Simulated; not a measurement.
# Mg4Pt2Si2, a composed functional: a self-consistent calculation at fixed positions

Program: an electronic-structure code (development build), plane waves with its own PAW datasets. The cell is strained, with displaced atoms. It was generated, and needn't be a real material.

## Input

Lengths are in Å, energies in eV and positions fractional. Keys for the starting density, mixing and convergence are left out.

```yaml
crystal:
  lattice:
    - [2.165113, 3.692882, -0.032603]
    - [-2.158997, 3.68935, -0.020398]
    - [-0.024506, -0.061445, 8.617434]
  atoms:
    - { symbol: Mg, position: [0.32932, 0.339614, 0.582354] }
    - { symbol: Mg, position: [0.659314, 0.675475, 0.076954] }
    - { symbol: Mg, position: [0.32832, 0.332347, 0.92112] }
    - { symbol: Mg, position: [0.666042, 0.672979, 0.424485] }
    - { symbol: Pt, position: [0.327183, 0.343902, 0.25113] }
    - { symbol: Pt, position: [0.666198, 0.670138, 0.753147] }
    - { symbol: Si, position: [0.995338, 0.007091, 0.251317] }
    - { symbol: Si, position: [0.995918, 0.011462, 0.746595] }
kpoints:
  mp_grid: { grid: [5, 5, 2], shift: [0.5, 0.5, 0.0] }
magnetization:
  spin_polarized: false
scf:
  occupations: { method: fermi_dirac }
  lower_state_search: "off"
hamiltonian:
  pseudopotentials: { kind: paw }
  xc: { exchange: { pbe: 0.4, rpbe: 0.6 }, correlation: pbe }
basis:
  ecutwfc: 420
```

## Result

- Free energy: -34044.5713 eV per cell, -4255.5714 eV per atom (its zero depends on the PAW datasets)
- Energy extrapolated to zero smearing: -34044.5336 eV per cell
- Valence electrons: 84
- k-points at the start of the run: 26
- Spin: not polarised

Electrons near each atom are the smooth valence density's integral over a sphere (radii in Å: Mg 1.40, Pt 1.40, Si 1.40). The spheres may overlap, only waves up to 11 Å⁻¹ are summed, and the values aren't ionic charges.

| Atom | Electrons |
|---|---|
| Mg 1 | 9.08 |
| Mg 2 | 9.07 |
| Mg 3 | 9.08 |
| Mg 4 | 9.06 |
| Pt 5 | 17.15 |
| Pt 6 | 17.18 |
| Si 7 | 3.45 |
| Si 8 | 3.47 |

Long-wave Fourier components of the smooth valence density, as the integral over the cell of the density times exp(-iG·r), in electrons:

| h k l | d, Å | Re | Im |
|---|---|---|---|
| 0 0 1 | 8.617 | 0.17 | 0.45 |
| 0 0 2 | 4.308 | -14.3 | 0.43 |
| 1 0 0 | 3.734 | -24.5 | -0.58 |
| 0 1 0 | 3.728 | -25.0 | 0.88 |
| 1 1 0 | 3.691 | -25.2 | 0.28 |
| 1 0 -1 | 3.441 | 8.64 | 0.32 |
| 0 1 -1 | 3.425 | 8.52 | -0.25 |
| 0 1 1 | 3.419 | -8.09 | 0.42 |
| 1 0 1 | 3.411 | -9.25 | -0.27 |
| 1 1 -1 | 3.410 | -9.21 | 0.16 |
| 1 1 1 | 3.375 | 8.49 | -1.05 |
| 0 0 3 | 2.872 | -0.04 | 0.12 |
| 1 0 -2 | 2.839 | 1.00 | 0.46 |
| 1 1 -2 | 2.823 | 0.22 | -0.12 |

This state isn't known to be the ground state.
